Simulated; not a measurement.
# Hg2Yb2, PBE: a self-consistent calculation at fixed positions

Program: an electronic-structure code (development build), plane waves with its own PAW datasets. The cell matches entry 1523868 of the Crystallography Open Database, at 1.020 times its volume per atom.

## Input

Lengths are in Å, energies in eV and positions fractional. Keys for the starting density, mixing and convergence are left out.

```yaml
crystal:
  lattice:
    - [7.51198133, 0.0, 0.0]
    - [0.0, 3.75599067, 0.0]
    - [0.0, 0.0, 3.75599067]
  atoms:
    - { symbol: Hg, position: [0.0, 0.0, 0.0] }
    - { symbol: Hg, position: [0.5, 0.0, 0.0] }
    - { symbol: Yb, position: [0.25, 0.5, 0.5], spin: 1.0 }
    - { symbol: Yb, position: [0.75, 0.5, 0.5], spin: 1.0 }
kpoints:
  mp_grid: { grid: [3, 5, 5], shift: [0.5, 0.5, 0.5] }
magnetization:
  spin_polarized: true
scf:
  occupations: { method: cold, width: 0.0257 }
hamiltonian:
  pseudopotentials: { kind: paw }
  xc: pbe
basis:
  ecutwfc: 420
```

## Result

- Free energy: -55219.1210 eV per cell, -13804.7802 eV per atom (its zero depends on the PAW datasets)
- Energy extrapolated to zero smearing: -55219.1208 eV per cell
- Valence electrons: 88
- k-points at the start of the run: 12
- Spin: collinear, with every site's spin moment under 0.01 μB

Electrons near each atom are the smooth valence density's integral over a sphere (radii in Å: Hg 1.40, Yb 1.40). The spheres may overlap, only waves up to 11 Å⁻¹ are summed, and the values aren't ionic charges.

| Atom | Electrons |
|---|---|
| Hg 1 | 18.64 |
| Hg 2 | 18.64 |
| Yb 3 | 22.01 |
| Yb 4 | 22.01 |

Long-wave Fourier components of the smooth valence density, as its integral over the cell times exp(-iG·r), in electrons:

| h k l | d, Å | Re | Im |
|---|---|---|---|
| 0 0 1 | 3.756 | -7.49 | 0.00 |
| 0 1 0 | 3.756 | -7.49 | 0.00 |
| 2 0 0 | 3.756 | -7.51 | 0.00 |
| 0 1 1 | 2.656 | 52.7 | 0.00 |
| 0 1 -1 | 2.656 | 52.7 | 0.00 |
| 2 0 1 | 2.656 | 52.7 | 0.00 |
| 2 0 -1 | 2.656 | 52.7 | 0.00 |
| 2 1 0 | 2.656 | 52.7 | 0.00 |
| 2 -1 0 | 2.656 | 52.7 | 0.00 |
| 2 1 1 | 2.168 | -8.67 | 0.00 |
| 2 1 -1 | 2.168 | -8.67 | 0.00 |
| 2 -1 1 | 2.168 | -8.67 | 0.00 |
| 2 -1 -1 | 2.168 | -8.67 | 0.00 |
| 0 0 2 | 1.878 | 36.2 | 0.00 |

This state isn't known to be the ground state.
